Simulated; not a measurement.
# K2OsBr6, a composed functional: a self-consistent calculation at fixed positions

Program: an electronic-structure code (development build), plane waves with its own PAW datasets. The cell matches entry 1011312 of the Crystallography Open Database, at 1.006 times its volume per atom.

## Input

Lengths are in Å, energies in eV and positions fractional. Keys for the starting density, mixing and convergence are left out.

```yaml
crystal:
  lattice:
    - [0.0, 5.160638, 5.160638]
    - [5.160638, 0.0, 5.160638]
    - [5.160638, 5.160638, 0.0]
  atoms:
    - { symbol: K, position: [0.25, 0.25, 0.25] }
    - { symbol: K, position: [0.75, 0.75, 0.75] }
    - { symbol: Os, position: [0.0, 0.0, 0.0] }
    - { symbol: Br, position: [0.756, 0.244, 0.244] }
    - { symbol: Br, position: [0.244, 0.756, 0.244] }
    - { symbol: Br, position: [0.244, 0.756, 0.756] }
    - { symbol: Br, position: [0.756, 0.244, 0.756] }
    - { symbol: Br, position: [0.244, 0.244, 0.756] }
    - { symbol: Br, position: [0.756, 0.756, 0.244] }
kpoints:
  mp_grid: { grid: [3, 3, 3], shift: [0.0, 0.0, 0.0] }
magnetization:
  spin_polarized: false
scf:
  occupations: { method: fermi_dirac }
  lower_state_search: "off"
hamiltonian:
  pseudopotentials: { kind: paw }
  xc: { exchange: rpbe, correlation: lda }
basis:
  ecutwfc: 420
```

## Result

- Free energy: -31594.7873 eV per cell, -3510.5319 eV per atom (its zero depends on the PAW datasets)
- Energy extrapolated to zero smearing: -31594.6520 eV per cell
- Valence electrons: 76
- k-points at the start of the run: 4
- Spin: not polarised

Electrons near each atom are the smooth valence density's integral over a sphere (radii in Å: K 1.40, Os 1.40, Br 1.40). The spheres may overlap, only waves up to 11 Å⁻¹ are summed, and the values aren't ionic charges.

| Atom | Electrons |
|---|---|
| K 1 | 7.79 |
| K 2 | 7.79 |
| Os 3 | 14.68 |
| Br 4 | 6.15 |
| Br 5 | 6.15 |
| Br 6 | 6.15 |
| Br 7 | 6.15 |
| Br 8 | 6.15 |
| Br 9 | 6.15 |

Long-wave Fourier components of the smooth valence density, as its integral over the cell times exp(-iG·r), in electrons:

| h k l | d, Å | Re | Im |
|---|---|---|---|
| 0 1 0 | 5.959 | 14.8 | 0.00 |
| 1 0 0 | 5.959 | 14.8 | 0.00 |
| 1 1 1 | 5.959 | 14.8 | 0.00 |
| 0 0 1 | 5.959 | 14.8 | 0.00 |
| 0 1 1 | 5.161 | 9.32 | 0.00 |
| 1 0 1 | 5.161 | 9.32 | 0.00 |
| 1 1 0 | 5.161 | 9.32 | 0.00 |
| 1 -1 0 | 3.649 | 14.5 | 0.00 |
| 1 2 1 | 3.649 | 14.5 | 0.00 |
| 2 1 1 | 3.649 | 14.5 | 0.00 |
| 0 1 -1 | 3.649 | 14.5 | 0.00 |
| 1 0 -1 | 3.649 | 14.5 | 0.00 |
| 1 1 2 | 3.649 | 14.5 | 0.00 |
| 0 2 1 | 3.112 | 9.14 | 0.00 |

This state isn't known to be the ground state.
